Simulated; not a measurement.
# Ba2YO6Os, a composed functional: a self-consistent calculation at fixed positions

Program: an electronic-structure code (development build), plane waves with its own PAW datasets. The cell is a known structure type with other elements put in, at an estimated volume. It was generated, and needn't be a real material.

## Input

Lengths are in Å, energies in eV and positions fractional. Keys for the starting density, mixing and convergence are left out.

```yaml
crystal:
  lattice:
    - [0.0, 4.144574, 4.144574]
    - [4.144574, 0.0, 4.144574]
    - [4.144574, 4.144574, 0.0]
  atoms:
    - { symbol: Ba, position: [0.25, 0.25, 0.25] }
    - { symbol: Ba, position: [0.75, 0.75, 0.75] }
    - { symbol: "Y", position: [0.5, 0.5, 0.5] }
    - { symbol: O, position: [0.75, 0.25, 0.25] }
    - { symbol: O, position: [0.25, 0.75, 0.25] }
    - { symbol: O, position: [0.25, 0.75, 0.75] }
    - { symbol: O, position: [0.75, 0.25, 0.75] }
    - { symbol: O, position: [0.25, 0.25, 0.75] }
    - { symbol: O, position: [0.75, 0.75, 0.25] }
    - { symbol: Os, position: [0.0, 0.0, 0.0] }
kpoints:
  mp_grid: { grid: [4, 4, 4], shift: [0.0, 0.0, 0.0] }
magnetization:
  spin_polarized: false
scf:
  occupations: { method: fermi_dirac }
  lower_state_search: "off"
hamiltonian:
  pseudopotentials: { kind: paw }
  xc: { exchange: r2scan, correlation: pbe }
basis:
  ecutwfc: 500
```

## Result

- Free energy: -30604.2246 eV per cell, -3060.4225 eV per atom (its zero depends on the PAW datasets)
- Energy extrapolated to zero smearing: -30604.1102 eV per cell
- Valence electrons: 83
- k-points at the start of the run: 8
- Spin: not polarised

Electrons near each atom are the smooth valence density's integral over a sphere (radii in Å: Ba 1.40, Y 1.40, O 0.95, Os 1.40). The spheres may overlap, only waves up to 11 Å⁻¹ are summed, and the values aren't ionic charges.

| Atom | Electrons |
|---|---|
| Ba 1 | 7.36 |
| Ba 2 | 7.36 |
| Y 3 | 9.78 |
| O 4 | 5.74 |
| O 5 | 5.74 |
| O 6 | 5.74 |
| O 7 | 5.74 |
| O 8 | 5.74 |
| O 9 | 5.74 |
| Os 10 | 14.83 |

Long-wave Fourier components of the smooth valence density, as its integral over the cell times exp(-iG·r), in electrons:

| h k l | d, Å | Re | Im |
|---|---|---|---|
| 0 0 1 | 4.786 | 4.42 | 0.00 |
| 0 1 0 | 4.786 | 4.42 | 0.00 |
| 1 0 0 | 4.786 | 4.42 | 0.00 |
| 1 1 1 | 4.786 | 4.42 | 0.00 |
| 0 1 1 | 4.145 | 18.3 | 0.00 |
| 1 0 1 | 4.145 | 18.3 | 0.00 |
| 1 1 0 | 4.145 | 18.3 | 0.00 |
| 0 1 -1 | 2.931 | 11.4 | 0.00 |
| 1 0 -1 | 2.931 | 11.4 | 0.00 |
| 1 1 2 | 2.931 | 11.4 | 0.00 |
| 1 2 1 | 2.931 | 11.4 | 0.00 |
| 1 -1 0 | 2.931 | 11.4 | 0.00 |
| 2 1 1 | 2.931 | 11.4 | 0.00 |
| 0 1 2 | 2.499 | 2.99 | 0.00 |

This state isn't known to be the ground state.
